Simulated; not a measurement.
# MnO, a composed functional: a self-consistent calculation at fixed positions

Program: an electronic-structure code (development build), plane waves with its own PAW datasets. The cell is a known structure type with other elements put in, at an estimated volume. It was generated, and needn't be a real material.

## Input

Lengths are in Å, energies in eV and positions fractional. Keys for the starting density, mixing and convergence are left out.

```yaml
crystal:
  lattice:
    - [0.0, 2.008648, 2.008648]
    - [2.008648, 0.0, 2.008648]
    - [2.008648, 2.008648, 0.0]
  atoms:
    - { symbol: Mn, position: [0.0, 0.0, 0.0], spin: 4.5 }
    - { symbol: O, position: [0.5, 0.5, 0.5], spin: 0.0 }
kpoints:
  mp_grid: { grid: [8, 8, 8], shift: [0, 0, 0] }
magnetization:
  spin_polarized: true
scf:
  occupations: { method: fermi_dirac }
hamiltonian:
  pseudopotentials: { kind: paw }
  xc: { exchange: pbe, correlation: pbe, exx: { coeff: 0.449 } }
basis:
  ecutwfc: 420
```

## Result

- Free energy: -4466.0822 eV per cell, -2233.0411 eV per atom (its zero depends on the PAW datasets)
- Energy extrapolated to zero smearing: -4466.0822 eV per cell
- Valence electrons: 21
- k-points at the start of the run: 29
- Spin: collinear
- Total spin moment of the cell: about 5.0 μB

Electrons near each atom are the smooth valence density's integral over a sphere (radii in Å: Mn 1.40, O 0.95). The spheres may overlap, only waves up to 11 Å⁻¹ are summed, and the values aren't ionic charges. The spin moments are the program's own, from other spheres that don't overlap.

| Atom | Electrons | Spin moment, μB |
|---|---|---|
| Mn 1 | 15.31 | 4.11 |
| O 2 | 6.02 | 0.31 |

Long-wave Fourier components of the smooth valence density, as its integral over the cell times exp(-iG·r), in electrons:

| h k l | d, Å | Re | Im |
|---|---|---|---|
| 0 0 1 | 2.319 | 5.04 | 0.00 |
| 0 1 0 | 2.319 | 5.04 | 0.00 |
| 1 0 0 | 2.319 | 5.04 | 0.00 |
| 1 1 1 | 2.319 | 5.04 | 0.00 |
| 0 1 1 | 2.009 | 10.8 | 0.00 |
| 1 0 1 | 2.009 | 10.8 | 0.00 |
| 1 1 0 | 2.009 | 10.8 | 0.00 |
| 0 1 -1 | 1.420 | 6.46 | 0.00 |
| 1 0 -1 | 1.420 | 6.46 | 0.00 |
| 1 1 2 | 1.420 | 6.46 | 0.00 |
| 1 2 1 | 1.420 | 6.46 | 0.00 |
| 1 -1 0 | 1.420 | 6.46 | 0.00 |
| 2 1 1 | 1.420 | 6.46 | 0.00 |
| 0 1 2 | 1.211 | 2.55 | 0.00 |

This state isn't known to be the ground state.
